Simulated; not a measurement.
# O6Sr2MoCo, PBEsol: a self-consistent calculation at fixed positions

Program: an electronic-structure code (development build), plane waves with its own PAW datasets. The cell is a known structure type with other elements put in, at an estimated volume. It was generated, and needn't be a real material.

## Input

Lengths are in Å, energies in eV and positions fractional. Keys for the starting density, mixing and convergence are left out.

```yaml
crystal:
  lattice:
    - [0.0, 3.926732, 3.926732]
    - [3.926732, 0.0, 3.926732]
    - [3.926732, 3.926732, 0.0]
  atoms:
    - { symbol: O, position: [0.7386, 0.2614, 0.2614] }
    - { symbol: O, position: [0.2614, 0.7386, 0.2614] }
    - { symbol: O, position: [0.2614, 0.7386, 0.7386] }
    - { symbol: O, position: [0.7386, 0.2614, 0.7386] }
    - { symbol: O, position: [0.2614, 0.2614, 0.7386] }
    - { symbol: O, position: [0.7386, 0.7386, 0.2614] }
    - { symbol: Sr, position: [0.25, 0.25, 0.25] }
    - { symbol: Sr, position: [0.75, 0.75, 0.75] }
    - { symbol: Mo, position: [0.5, 0.5, 0.5] }
    - { symbol: Co, position: [0.0, 0.0, 0.0] }
kpoints:
  mp_grid: { grid: [4, 4, 4], shift: [0.0, 0.0, 0.0] }
magnetization:
  spin_polarized: false
scf:
  occupations: { method: fermi_dirac }
  lower_state_search: "off"
hamiltonian:
  pseudopotentials: { kind: paw }
  xc: pbesol
basis:
  ecutwfc: 420
```

## Result

- Free energy: -20346.9380 eV per cell, -2034.6938 eV per atom (its zero depends on the PAW datasets)
- Energy extrapolated to zero smearing: -20346.8715 eV per cell
- Valence electrons: 87
- k-points at the start of the run: 8
- Spin: not polarised

Electrons near each atom are the smooth valence density's integral over a sphere (radii in Å: O 0.95, Sr 1.40, Mo 1.40, Co 1.39). The spheres may overlap, only waves up to 11 Å⁻¹ are summed, and the values aren't ionic charges.

| Atom | Electrons |
|---|---|
| O 1 | 5.73 |
| O 2 | 5.73 |
| O 3 | 5.73 |
| O 4 | 5.73 |
| O 5 | 5.73 |
| O 6 | 5.73 |
| Sr 7 | 8.03 |
| Sr 8 | 8.03 |
| Mo 9 | 14.33 |
| Co 10 | 16.87 |

Long-wave Fourier components of the smooth valence density, as its integral over the cell times exp(-iG·r), in electrons:

| h k l | d, Å | Re | Im |
|---|---|---|---|
| 0 0 1 | 4.534 | 2.03 | 0.00 |
| 0 1 0 | 4.534 | 2.03 | 0.00 |
| 1 0 0 | 4.534 | 2.03 | 0.00 |
| 1 1 1 | 4.534 | 2.03 | 0.00 |
| 0 1 1 | 3.927 | 21.6 | 0.00 |
| 1 0 1 | 3.927 | 21.6 | 0.00 |
| 1 1 0 | 3.927 | 21.6 | 0.00 |
| 1 2 1 | 2.777 | 18.9 | 0.00 |
| 2 1 1 | 2.777 | 18.9 | 0.00 |
| 0 1 -1 | 2.777 | 18.9 | 0.00 |
| 1 0 -1 | 2.777 | 18.9 | 0.00 |
| 1 1 2 | 2.777 | 18.9 | 0.00 |
| 1 -1 0 | 2.777 | 18.9 | 0.00 |
| 0 1 2 | 2.368 | 5.78 | 0.00 |

This state isn't known to be the ground state.
